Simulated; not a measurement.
# Cu2O2Cl2, PBE: a self-consistent calculation at fixed positions

Program: an electronic-structure code (development build), plane waves with its own PAW datasets. The cell is a known structure type with other elements put in, at an estimated volume. It was generated, and needn't be a real material.

## Input

Lengths are in Å, energies in eV and positions fractional. Keys for the starting density, mixing and convergence are left out.

```yaml
crystal:
  lattice:
    - [3.578088, 0.0, 0.0]
    - [0.0, 3.568204, 0.0]
    - [0.0, 0.0, 7.581198]
  atoms:
    - { symbol: Cu, position: [0.0, 0.5, 0.07], spin: 1.0 }
    - { symbol: Cu, position: [0.5, 0.0, 0.93], spin: 1.0 }
    - { symbol: O, position: [0.0, 0.0, 0.94] }
    - { symbol: O, position: [0.5, 0.5, 0.06] }
    - { symbol: Cl, position: [0.0, 0.0, 0.3] }
    - { symbol: Cl, position: [0.5, 0.5, 0.7] }
kpoints:
  mp_grid: { grid: [5, 5, 3], shift: [0.0, 0.5, 0.0] }
magnetization:
  spin_polarized: true
  magnetic_field: 11.51
scf:
  occupations: { method: cold, width: 0.0103 }
hamiltonian:
  pseudopotentials: { kind: paw }
  xc: pbe
basis:
  ecutwfc: 420
```

## Result

- Free energy: -16539.6291 eV per cell, -2756.6048 eV per atom (its zero depends on the PAW datasets)
- Energy extrapolated to zero smearing: -16539.6291 eV per cell
- Valence electrons: 64
- k-points at the start of the run: 18
- Spin: collinear
- Total spin moment of the cell: about 2.4 μB

Electrons near each atom are the smooth valence density's integral over a sphere (radii in Å: Cu 1.40, O 0.95, Cl 1.28). The spheres may overlap, only waves up to 11 Å⁻¹ are summed, and the values aren't ionic charges. The spin moments are the program's own, from other spheres that don't overlap.

| Atom | Electrons | Spin moment, μB |
|---|---|---|
| Cu 1 | 19.52 | 0.42 |
| Cu 2 | 19.52 | 0.42 |
| O 3 | 5.72 | 0.32 |
| O 4 | 5.72 | 0.32 |
| Cl 5 | 6.08 | 0.35 |
| Cl 6 | 6.08 | 0.35 |

Long-wave Fourier components of the smooth valence density, as its integral over the cell times exp(-iG·r), in electrons:

| h k l | d, Å | Re | Im |
|---|---|---|---|
| 0 0 1 | 7.581 | 39.2 | 0.00 |
| 0 0 2 | 3.791 | 19.8 | 0.00 |
| 1 0 1 | 3.236 | 0.00 | -16.4 |
| 1 0 -1 | 3.236 | 0.00 | 16.4 |
| 0 1 1 | 3.228 | 0.00 | 8.70 |
| 0 1 -1 | 3.228 | 0.00 | -8.70 |
| 1 0 2 | 2.602 | 0.00 | -12.2 |
| 1 0 -2 | 2.602 | 0.00 | 12.2 |
| 0 1 2 | 2.598 | 0.00 | 29.3 |
| 0 1 -2 | 2.598 | 0.00 | -29.3 |
| 0 0 3 | 2.527 | 14.1 | 0.00 |
| 1 1 0 | 2.527 | -13.5 | 0.00 |
| 1 -1 0 | 2.527 | -13.5 | 0.00 |
| 1 1 1 | 2.397 | -17.7 | 0.00 |

This state isn't known to be the ground state.
